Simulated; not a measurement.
# Ti2O4, PBE: a self-consistent calculation at fixed positions

Program: an electronic-structure code (development build), plane waves with its own PAW datasets. The cell is strained, with displaced atoms. It was generated, and needn't be a real material.

## Input

Lengths are in Å, energies in eV and positions fractional. Keys for the starting density, mixing and convergence are left out.

```yaml
crystal:
  lattice:
    - [-1.8645822, 1.90126957, 4.75739711]
    - [1.8868834, -1.81370494, 4.73145644]
    - [1.88151213, 1.83063487, -4.72259224]
  atoms:
    - { symbol: Ti, position: [0.96728083, 0.99455844, 0.96766537] }
    - { symbol: Ti, position: [0.75333796, 0.24890588, 0.50497317] }
    - { symbol: O, position: [0.17899448, 0.18232024, 0.99470589] }
    - { symbol: O, position: [0.93175762, 0.42618116, 0.50154104] }
    - { symbol: O, position: [0.5764599, 0.07920892, 0.52060721] }
    - { symbol: O, position: [0.81335081, 0.82090459, 0.98753717] }
kpoints:
  mp_grid: { grid: [5, 5, 7], shift: [0.5, 0.5, 0.5] }
magnetization:
  spin_polarized: false
scf:
  occupations: { method: fermi_dirac, width: 0.092 }
  lower_state_search: "off"
hamiltonian:
  pseudopotentials: { kind: paw }
  xc: pbe
basis:
  ecutwfc: 420
```

## Result

- Free energy: -7273.4035 eV per cell, -1212.2339 eV per atom (its zero depends on the PAW datasets)
- Energy extrapolated to zero smearing: -7273.4035 eV per cell
- Valence electrons: 48
- k-points at the start of the run: 88
- Spin: not polarised

Electrons near each atom are the smooth valence density's integral over a sphere (radii in Å: Ti 1.40, O 0.95). The spheres may overlap, only waves up to 11 Å⁻¹ are summed, and the values aren't ionic charges.

| Atom | Electrons |
|---|---|
| Ti 1 | 13.16 |
| Ti 2 | 13.00 |
| O 3 | 5.88 |
| O 4 | 5.91 |
| O 5 | 5.92 |
| O 6 | 5.95 |

Long-wave Fourier components of the smooth valence density, as its integral over the cell times exp(-iG·r), in electrons:

| h k l | d, Å | Re | Im |
|---|---|---|---|
| 1 1 -1 | 4.744 | 0.04 | 0.67 |
| 0 1 0 | 3.508 | 12.1 | -12.3 |
| 1 0 -1 | 3.497 | 12.4 | -11.9 |
| 1 0 0 | 3.494 | 12.1 | 14.0 |
| 0 1 -1 | 3.451 | 11.6 | 10.2 |
| 0 0 1 | 2.663 | -0.11 | 2.60 |
| 1 -1 0 | 2.640 | -0.09 | 1.67 |
| 2 1 -1 | 2.435 | -1.67 | 3.11 |
| 1 2 -1 | 2.428 | -1.57 | -0.77 |
| 2 1 -2 | 2.417 | -1.13 | -0.60 |
| 1 2 -2 | 2.391 | -1.80 | 1.46 |
| 2 2 -2 | 2.372 | 8.80 | 0.66 |
| 1 1 0 | 2.339 | 2.20 | 1.43 |
| 2 0 -1 | 2.316 | 1.78 | 1.09 |

This state isn't known to be the ground state.
